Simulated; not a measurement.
# BrCl2, ωPBEh: a self-consistent calculation at fixed positions

Program: an electronic-structure code (development build), plane waves with its own PAW datasets. The cell is a known structure type with other elements put in, at an estimated volume. It was generated, and needn't be a real material.

## Input

Lengths are in Å, energies in eV and positions fractional. Keys for the starting density, mixing and convergence are left out.

```yaml
crystal:
  lattice:
    - [1.212035, -1.764837, -3.484321]
    - [0.0, 2.140949, -3.484321]
    - [5.687199, 1.764837, 3.484321]
  atoms:
    - { symbol: Br, position: [0.0, 0.0, 0.0] }
    - { symbol: Cl, position: [0.25, 0.25, 0.75] }
    - { symbol: Cl, position: [0.75, 0.75, 0.25] }
kpoints:
  mp_grid: { grid: [3, 3, 2], shift: [0, 0, 0] }
magnetization:
  spin_polarized: false
scf:
  occupations: { method: fermi_dirac, width: 0.1205 }
hamiltonian:
  pseudopotentials: { kind: paw }
  xc: wpbeh
basis:
  ecutwfc: 420
```

## Result

The hybrid ran on the mesh above. Its free energy and density were then corrected to a 5×5×3 mesh, by adding the change that a PBE run showed between the two meshes.

- Free energy: -4943.1836 eV per cell, -1647.7279 eV per atom (its zero depends on the PAW datasets)
- Valence electrons: 21
- k-points at the start of the run: 8
- Spin: not polarised

Electrons near each atom are the smooth valence density's integral over a sphere (radii in Å: Br 1.40, Cl 1.28). The spheres may overlap, only waves up to 11 Å⁻¹ are summed, and the values aren't ionic charges.

| Atom | Electrons |
|---|---|
| Br 1 | 5.64 |
| Cl 2 | 5.96 |
| Cl 3 | 5.96 |

Long-wave Fourier components of the smooth valence density, as its integral over the cell times exp(-iG·r), in electrons:

| h k l | d, Å | Re | Im |
|---|---|---|---|
| 0 0 1 | 6.483 | 5.59 | 0.00 |
| 0 1 0 | 3.484 | 3.39 | 0.00 |
| 1 1 -1 | 3.484 | 3.39 | 0.00 |
| 1 0 0 | 3.484 | 3.39 | 0.00 |
| 0 1 -1 | 3.328 | -4.65 | 0.00 |
| 1 1 0 | 3.328 | -4.65 | 0.00 |
| 1 0 -1 | 3.328 | -4.65 | 0.00 |
| 0 0 2 | 3.241 | -4.50 | 0.00 |
| 0 1 1 | 2.863 | 8.84 | 0.00 |
| 1 0 1 | 2.863 | 8.84 | 0.00 |
| 1 1 -2 | 2.863 | 8.83 | 0.00 |
| 0 1 -2 | 2.619 | 1.94 | 0.00 |
| 1 0 -2 | 2.619 | 1.94 | 0.00 |
| 1 1 1 | 2.619 | 1.94 | 0.00 |

This state isn't known to be the ground state.
